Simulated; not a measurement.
# AgCd2, r2SCAN: a self-consistent calculation at fixed positions

Program: an electronic-structure code (development build), plane waves with its own PAW datasets. The cell is a crystal's, with a point defect. It was generated, and needn't be a real material.

## Input

Lengths are in Å, energies in eV and positions fractional. Keys for the starting density, mixing and convergence are left out.

```yaml
crystal:
  lattice:
    - [-0.011056, 3.298266, 3.410019]
    - [3.332597, -0.010259, 3.409222]
    - [3.283032, 3.247904, 0.039306]
  atoms:
    - { symbol: Ag, position: [0.964597, 0.034751, 0.005289] }
    - { symbol: Cd, position: [0.289206, 0.156513, 0.275979] }
    - { symbol: Cd, position: [0.822791, 0.672536, 0.733239] }
kpoints:
  mp_grid: { grid: [5, 5, 5], shift: [0.0, 0.5, 0.0] }
magnetization:
  spin_polarized: false
scf:
  occupations: { method: gaussian, width: 0.0294 }
  lower_state_search: "off"
hamiltonian:
  pseudopotentials: { kind: paw }
  xc: r2scan
basis:
  ecutwfc: 500
```

## Result

- Free energy: -24139.6573 eV per cell, -8046.5524 eV per atom (its zero depends on the PAW datasets)
- Energy extrapolated to zero smearing: -24139.6564 eV per cell
- Valence electrons: 59
- k-points at the start of the run: 63
- Spin: not polarised

Electrons near each atom are the smooth valence density's integral over a sphere (radii in Å: Ag 1.40, Cd 1.40). The spheres may overlap, only waves up to 11 Å⁻¹ are summed, and the values aren't ionic charges.

| Atom | Electrons |
|---|---|
| Ag 1 | 18.20 |
| Cd 2 | 18.71 |
| Cd 3 | 18.75 |

Long-wave Fourier components of the smooth valence density, as its integral over the cell times exp(-iG·r), in electrons:

| h k l | d, Å | Re | Im |
|---|---|---|---|
| 1 0 0 | 3.865 | 17.4 | 2.16 |
| 0 1 0 | 3.864 | 15.6 | -2.44 |
| 1 1 1 | 3.846 | 14.0 | -0.54 |
| 0 0 1 | 3.787 | 10.4 | -0.37 |
| 1 1 0 | 3.390 | -14.4 | -5.23 |
| 0 1 1 | 3.313 | -11.8 | -17.3 |
| 1 0 1 | 3.278 | -13.2 | 13.1 |
| 1 2 1 | 2.383 | 27.1 | 11.7 |
| 2 1 1 | 2.371 | 31.7 | -2.33 |
| 1 0 -1 | 2.356 | 30.2 | -4.25 |
| 1 -1 0 | 2.352 | 23.1 | -12.8 |
| 0 1 -1 | 2.342 | 28.2 | 9.74 |
| 1 1 2 | 2.309 | 31.3 | 2.12 |
| 2 2 1 | 2.043 | 11.7 | 0.89 |

This state isn't known to be the ground state.
